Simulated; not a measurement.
# Lu4Hg4Au4, a composed functional: a self-consistent calculation at fixed positions

Program: an electronic-structure code (development build), plane waves with its own PAW datasets. The cell is a known structure type with other elements put in, at an estimated volume. It was generated, and needn't be a real material.

## Input

Lengths are in Å, energies in eV and positions fractional. Keys for the starting density, mixing and convergence are left out.

```yaml
crystal:
  lattice:
    - [7.517881, 0.0, 0.0]
    - [0.0, 4.448624, 0.0]
    - [0.0, 0.0, 8.99918]
  atoms:
    - { symbol: Lu, position: [0.04325, 0.25, 0.6799] }
    - { symbol: Lu, position: [0.45675, 0.75, 0.1799] }
    - { symbol: Lu, position: [0.54325, 0.25, 0.8201] }
    - { symbol: Lu, position: [0.95675, 0.75, 0.3201] }
    - { symbol: Hg, position: [0.1398, 0.25, 0.05949] }
    - { symbol: Hg, position: [0.3602, 0.75, 0.55949] }
    - { symbol: Hg, position: [0.6398, 0.25, 0.44051] }
    - { symbol: Hg, position: [0.8602, 0.75, 0.94051] }
    - { symbol: Au, position: [0.24977, 0.25, 0.36901] }
    - { symbol: Au, position: [0.25023, 0.75, 0.86901] }
    - { symbol: Au, position: [0.74977, 0.25, 0.13099] }
    - { symbol: Au, position: [0.75023, 0.75, 0.63099] }
kpoints:
  mp_grid: { grid: [3, 4, 2], shift: [0.5, 0.5, 0.5] }
magnetization:
  spin_polarized: false
scf:
  occupations: { method: fermi_dirac, width: 0.0952 }
  lower_state_search: "off"
hamiltonian:
  pseudopotentials: { kind: paw }
  xc: { exchange: { slater: 0.86, b88: 0.14 }, correlation: lyp }
basis:
  ecutwfc: 420
```

## Result

- Free energy: -162957.6135 eV per cell, -13579.8011 eV per atom (its zero depends on the PAW datasets)
- Energy extrapolated to zero smearing: -162957.4747 eV per cell
- Valence electrons: 256
- k-points at the start of the run: 4
- Spin: not polarised

Electrons near each atom are the smooth valence density's integral over a sphere (radii in Å: Lu 1.40, Hg 1.40, Au 1.40). The spheres may overlap, only waves up to 11 Å⁻¹ are summed, and the values aren't ionic charges.

| Atom | Electrons |
|---|---|
| Lu 1 | 22.64 |
| Lu 2 | 22.64 |
| Lu 3 | 22.64 |
| Lu 4 | 22.64 |
| Hg 5 | 18.57 |
| Hg 6 | 18.57 |
| Hg 7 | 18.57 |
| Hg 8 | 18.57 |
| Au 9 | 17.81 |
| Au 10 | 17.81 |
| Au 11 | 17.81 |
| Au 12 | 17.81 |

Long-wave Fourier components of the smooth valence density, as its integral over the cell times exp(-iG·r), in electrons:

| h k l | d, Å | Re | Im |
|---|---|---|---|
| 1 0 1 | 5.769 | 5.16 | 0.00 |
| 1 0 -1 | 5.769 | 5.16 | 0.00 |
| 0 0 2 | 4.500 | -9.79 | 0.00 |
| 0 1 1 | 3.988 | 6.83 | 0.00 |
| 0 1 -1 | 3.988 | -6.83 | 0.00 |
| 1 0 2 | 3.861 | 8.96 | 0.00 |
| 1 0 -2 | 3.861 | -8.96 | 0.00 |
| 2 0 0 | 3.759 | -0.69 | 0.00 |
| 1 1 1 | 3.523 | 4.21 | 0.00 |
| 1 1 -1 | 3.523 | 4.21 | 0.00 |
| 1 -1 1 | 3.523 | -4.21 | 0.00 |
| 1 -1 -1 | 3.523 | -4.21 | 0.00 |
| 2 0 1 | 3.469 | 14.3 | 0.00 |
| 2 0 -1 | 3.469 | -14.3 | 0.00 |

This state isn't known to be the ground state.
